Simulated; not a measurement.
# In4KClO6, r2SCAN: a self-consistent calculation at fixed positions

Program: an electronic-structure code (development build), plane waves with its own PAW datasets. The cell is a known structure type with other elements put in, then strained and with its atoms displaced. It was generated, and needn't be a real material.

## Input

Lengths are in Å, energies in eV and positions fractional. Keys for the starting density, mixing and convergence are left out.

```yaml
crystal:
  lattice:
    - [5.491508, -0.046034, -0.062427]
    - [-2.78562, 4.698002, -0.00187]
    - [-0.105702, -0.064682, 9.313633]
  atoms:
    - { symbol: In, position: [0.335955, 0.648952, 0.285506] }
    - { symbol: In, position: [0.653147, 0.347208, 0.289627] }
    - { symbol: In, position: [0.353884, 0.675389, 0.690761] }
    - { symbol: In, position: [0.664002, 0.400613, 0.700748] }
    - { symbol: K, position: [0.010166, 0.989499, 0.005396] }
    - { symbol: Cl, position: [0.022119, 0.970092, 0.496041] }
    - { symbol: O, position: [0.474891, 0.479323, 0.18625] }
    - { symbol: O, position: [0.978543, 0.474928, 0.201748] }
    - { symbol: O, position: [0.481642, 0.969371, 0.168286] }
    - { symbol: O, position: [0.521431, 0.549473, 0.814045] }
    - { symbol: O, position: [0.492266, 0.998083, 0.828801] }
    - { symbol: O, position: [0.979306, 0.510483, 0.814453] }
kpoints:
  mp_grid: { grid: [4, 4, 2], shift: [0.5, 0.5, 0.5] }
magnetization:
  spin_polarized: false
scf:
  occupations: { method: gaussian, width: 0.1651 }
  lower_state_search: "off"
hamiltonian:
  pseudopotentials: { kind: paw }
  xc: r2scan
basis:
  ecutwfc: 500
```

## Result

- Free energy: -28471.8588 eV per cell, -2372.6549 eV per atom (its zero depends on the PAW datasets)
- Energy extrapolated to zero smearing: -28471.8174 eV per cell
- Valence electrons: 104
- k-points at the start of the run: 16
- Spin: not polarised

Electrons near each atom are the smooth valence density's integral over a sphere (radii in Å: In 1.40, K 1.40, Cl 1.28, O 0.95). The spheres may overlap, only waves up to 11 Å⁻¹ are summed, and the values aren't ionic charges.

| Atom | Electrons |
|---|---|
| In 1 | 12.82 |
| In 2 | 12.65 |
| In 3 | 12.10 |
| In 4 | 12.46 |
| K 5 | 7.78 |
| Cl 6 | 6.11 |
| O 7 | 5.97 |
| O 8 | 5.88 |
| O 9 | 5.68 |
| O 10 | 5.92 |
| O 11 | 5.53 |
| O 12 | 5.67 |

Long-wave Fourier components of the smooth valence density, as its integral over the cell times exp(-iG·r), in electrons:

| h k l | d, Å | Re | Im |
|---|---|---|---|
| 0 0 1 | 9.311 | 2.74 | -1.34 |
| 1 -1 0 | 4.770 | -11.5 | -3.32 |
| 1 0 0 | 4.699 | -20.7 | -0.54 |
| 0 1 0 | 4.674 | -22.6 | 5.92 |
| 0 0 2 | 4.656 | -42.6 | -2.94 |
| 1 -1 -1 | 4.267 | -1.46 | -1.01 |
| 1 0 -1 | 4.241 | 4.64 | 1.07 |
| 1 -1 1 | 4.224 | 2.04 | 2.96 |
| 0 1 -1 | 4.202 | 10.3 | -0.48 |
| 0 1 1 | 4.154 | 0.27 | -1.36 |
| 1 0 1 | 4.151 | -1.01 | -0.13 |
| 1 -1 -2 | 3.353 | 22.1 | -0.41 |
| 1 0 -2 | 3.352 | 30.9 | -4.30 |
| 0 1 -2 | 3.322 | 33.5 | -2.21 |

This state isn't known to be the ground state.
